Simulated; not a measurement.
# MgRh6As4, a composed functional: a self-consistent calculation at fixed positions

Program: an electronic-structure code (development build), plane waves with its own PAW datasets. The cell is strained, with displaced atoms. It was generated, and needn't be a real material.

## Input

Lengths are in Å, energies in eV and positions fractional. Keys for the starting density, mixing and convergence are left out.

```yaml
crystal:
  lattice:
    - [3.60693, 6.317869, 0.097431]
    - [-3.677199, 6.358439, 0.293808]
    - [-0.097554, 0.112211, 3.773598]
  atoms:
    - { symbol: Mg, position: [0.987153, 0.026775, 0.915173] }
    - { symbol: Rh, position: [0.527639, 0.925483, 0.015791] }
    - { symbol: Rh, position: [0.932751, 0.532401, 0.022455] }
    - { symbol: Rh, position: [0.5355, 0.51504, 0.997381] }
    - { symbol: Rh, position: [0.190809, 0.634674, 0.578076] }
    - { symbol: Rh, position: [0.618562, 0.209592, 0.499233] }
    - { symbol: Rh, position: [0.178249, 0.200666, 0.508214] }
    - { symbol: As, position: [0.353749, 0.308927, 0.975596] }
    - { symbol: As, position: [0.818038, 0.370364, 0.512833] }
    - { symbol: As, position: [0.373063, 0.819808, 0.484709] }
    - { symbol: As, position: [0.812486, 0.823042, 0.504934] }
kpoints:
  mp_grid: { grid: [3, 3, 5], shift: [0.0, 0.5, 0.5] }
magnetization:
  spin_polarized: false
scf:
  occupations: { method: fermi_dirac }
  lower_state_search: "off"
hamiltonian:
  pseudopotentials: { kind: paw }
  xc: { exchange: { slater: 0.34, rpbe: 0.66 }, correlation: pbe }
basis:
  ecutwfc: 420
```

## Result

- Free energy: -59287.3055 eV per cell, -5389.7550 eV per atom (its zero depends on the PAW datasets)
- Energy extrapolated to zero smearing: -59287.2098 eV per cell
- Valence electrons: 172
- k-points at the start of the run: 23
- Spin: not polarised

Electrons near each atom are the smooth valence density's integral over a sphere (radii in Å: Mg 1.40, Rh 1.40, As 1.40). The spheres may overlap, only waves up to 11 Å⁻¹ are summed, and the values aren't ionic charges.

| Atom | Electrons |
|---|---|
| Mg 1 | 8.96 |
| Rh 2 | 16.40 |
| Rh 3 | 16.28 |
| Rh 4 | 16.38 |
| Rh 5 | 16.43 |
| Rh 6 | 16.55 |
| Rh 7 | 16.51 |
| As 8 | 14.51 |
| As 9 | 14.68 |
| As 10 | 14.46 |
| As 11 | 14.31 |

Long-wave Fourier components of the smooth valence density, as its integral over the cell times exp(-iG·r), in electrons:

| h k l | d, Å | Re | Im |
|---|---|---|---|
| 0 1 0 | 6.332 | -11.7 | -5.98 |
| 1 1 0 | 6.329 | -8.93 | -0.28 |
| 1 0 0 | 6.285 | -12.8 | -0.23 |
| 0 0 1 | 3.764 | -14.8 | 9.63 |
| 1 2 0 | 3.664 | -10.4 | -3.15 |
| 1 -1 0 | 3.638 | -9.22 | -2.52 |
| 2 1 0 | 3.636 | -10.0 | -1.28 |
| 0 1 1 | 3.349 | -11.1 | 0.16 |
| 1 1 1 | 3.324 | -19.4 | 7.05 |
| 1 0 -1 | 3.251 | -19.0 | -4.23 |
| 1 0 1 | 3.208 | -7.77 | 7.05 |
| 0 2 0 | 3.166 | -6.78 | 10.5 |
| 2 2 0 | 3.165 | 2.00 | -0.73 |
| 1 1 -1 | 3.153 | -6.16 | -7.81 |

This state isn't known to be the ground state.
